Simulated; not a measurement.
# N3O6NiCs, PBEsol: a self-consistent calculation at fixed positions

Program: an electronic-structure code (development build), plane waves with its own PAW datasets. The cell is a known structure type with other elements put in, at an estimated volume. It was generated, and needn't be a real material.

## Input

Lengths are in Å, energies in eV and positions fractional. Keys for the starting density, mixing and convergence are left out.

```yaml
crystal:
  lattice:
    - [3.73306508, 2.15528273, 3.03165186]
    - [-3.73306508, 2.15528273, 3.03165186]
    - [0.0, -4.31057645, 3.03165186]
  atoms:
    - { symbol: "N", position: [0.0395, 0.0897, 0.4851], spin: 0.0 }
    - { symbol: "N", position: [0.4851, 0.0395, 0.0897], spin: 0.0 }
    - { symbol: "N", position: [0.0897, 0.4851, 0.0395], spin: 0.0 }
    - { symbol: O, position: [0.8699, 0.0041, 0.6095], spin: 0.0 }
    - { symbol: O, position: [0.6095, 0.8699, 0.0041], spin: 0.0 }
    - { symbol: O, position: [0.0041, 0.6095, 0.8699], spin: 0.0 }
    - { symbol: Ni, position: [0.0194, 0.0193, 0.0194], spin: 2.0 }
    - { symbol: O, position: [0.2497, 0.0769, 0.5715], spin: 0.0 }
    - { symbol: O, position: [0.5715, 0.2497, 0.0769], spin: 0.0 }
    - { symbol: O, position: [0.0769, 0.5715, 0.2497], spin: 0.0 }
    - { symbol: Cs, position: [0.5553, 0.5552, 0.5553], spin: 0.0 }
kpoints:
  mp_grid: { grid: [4, 4, 4], shift: [0.0, 0.0, 0.0] }
magnetization:
  spin_polarized: true
scf:
  occupations: { method: gaussian, width: 0.1154 }
hamiltonian:
  pseudopotentials: { kind: paw }
  xc: pbesol
basis:
  ecutwfc: 420
```

## Result

- Free energy: -15880.2705 eV per cell, -1443.6610 eV per atom (its zero depends on the PAW datasets)
- Energy extrapolated to zero smearing: -15880.2688 eV per cell
- Valence electrons: 78
- k-points at the start of the run: 36
- Spin: collinear
- Total spin moment of the cell: about 2.0 μB

Electrons near each atom are the smooth valence density's integral over a sphere (radii in Å: N 1.02, O 0.95, Ni 1.38, Cs 1.40). The spheres may overlap, only waves up to 11 Å⁻¹ are summed, and the values aren't ionic charges. The spin moments are the program's own, from other spheres that don't overlap.

| Atom | Electrons | Spin moment, μB |
|---|---|---|
| N 1 | 6.42 | 0.03 |
| N 2 | 6.42 | 0.03 |
| N 3 | 6.42 | 0.03 |
| O 4 | 6.06 | 0.05 |
| O 5 | 6.06 | 0.05 |
| O 6 | 6.06 | 0.05 |
| Ni 7 | 16.91 | 1.39 |
| O 8 | 6.06 | 0.02 |
| O 9 | 6.06 | 0.02 |
| O 10 | 6.06 | 0.02 |
| Cs 11 | 6.71 | 0.00 |

Long-wave Fourier components of the smooth valence density, as its integral over the cell times exp(-iG·r), in electrons:

| h k l | d, Å | Re | Im |
|---|---|---|---|
| 0 0 1 | 5.270 | 18.6 | -1.96 |
| 0 1 0 | 5.270 | 18.6 | -1.96 |
| 1 0 0 | 5.270 | 18.6 | -1.96 |
| 0 1 -1 | 3.733 | 10.7 | -0.92 |
| 1 0 -1 | 3.733 | 10.7 | 0.93 |
| 1 -1 0 | 3.733 | 10.7 | -0.94 |
| 0 1 1 | 3.720 | 5.04 | 3.23 |
| 1 0 1 | 3.720 | 5.03 | 3.22 |
| 1 1 0 | 3.720 | 5.04 | 3.23 |
| 1 -1 1 | 3.046 | -5.47 | 6.68 |
| 1 -1 -1 | 3.046 | -5.47 | -6.69 |
| 1 1 -1 | 3.046 | -5.47 | 6.69 |
| 1 1 1 | 3.032 | 1.54 | 10.2 |
| 0 0 2 | 2.635 | 25.3 | -14.1 |

This state isn't known to be the ground state.
